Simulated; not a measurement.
# Rh2P, r2SCAN with spin-orbit coupling: a self-consistent calculation at fixed positions

Program: an electronic-structure code (development build), plane waves with its own PAW datasets. The cell matches entry 1011344 of the Crystallography Open Database, at 0.987 times its volume per atom.

## Input

Lengths are in Å, energies in eV and positions fractional. Keys for the starting density, mixing and convergence are left out.

```yaml
crystal:
  lattice:
    - [0.0, 2.740552, 2.740552]
    - [2.740552, 0.0, 2.740552]
    - [2.740552, 2.740552, 0.0]
  atoms:
    - { symbol: Rh, position: [0.25, 0.25, 0.25] }
    - { symbol: Rh, position: [0.75, 0.75, 0.75] }
    - { symbol: P, position: [0.0, 0.0, 0.0] }
kpoints:
  mp_grid: { grid: [6, 6, 6], shift: [0.0, 0.0, 0.0] }
magnetization:
  noncollinear: true
  spin_orbit: true
scf:
  occupations: { method: fermi_dirac }
hamiltonian:
  pseudopotentials: { kind: paw_fr }
  xc: r2scan
basis:
  ecutwfc: 500
```

## Result

- Free energy: -13578.2521 eV per cell, -4526.0840 eV per atom (its zero depends on the PAW datasets)
- Energy extrapolated to zero smearing: -13578.2358 eV per cell
- Valence electrons: 39
- k-points at the start of the run: 16
- Spin: spinor wavefunctions, with every site's spin moment under 0.01 μB

Electrons near each atom are the smooth valence density's integral over a sphere (radii in Å: Rh 1.40, P 1.39). The spheres may overlap, only waves up to 11 Å⁻¹ are summed, and the values aren't ionic charges.

| Atom | Electrons |
|---|---|
| Rh 1 | 16.70 |
| Rh 2 | 16.70 |
| P 3 | 5.55 |

Long-wave Fourier components of the smooth valence density, as its integral over the cell times exp(-iG·r), in electrons:

| h k l | d, Å | Re | Im |
|---|---|---|---|
| 0 0 1 | 3.164 | 1.93 | 0.00 |
| 0 1 0 | 3.164 | 1.93 | 0.00 |
| 1 0 0 | 3.164 | 1.93 | 0.00 |
| 1 1 1 | 3.164 | 1.93 | 0.00 |
| 0 1 1 | 2.741 | -18.4 | 0.00 |
| 1 0 1 | 2.741 | -18.4 | 0.00 |
| 1 1 0 | 2.741 | -18.4 | 0.00 |
| 0 1 -1 | 1.938 | 12.9 | 0.00 |
| 1 0 -1 | 1.938 | 12.9 | 0.00 |
| 1 1 2 | 1.938 | 12.9 | 0.00 |
| 1 2 1 | 1.938 | 12.9 | 0.00 |
| 1 -1 0 | 1.938 | 12.9 | 0.00 |
| 2 1 1 | 1.938 | 12.9 | 0.00 |
| 0 1 2 | 1.653 | -0.20 | 0.00 |

This state isn't known to be the ground state.
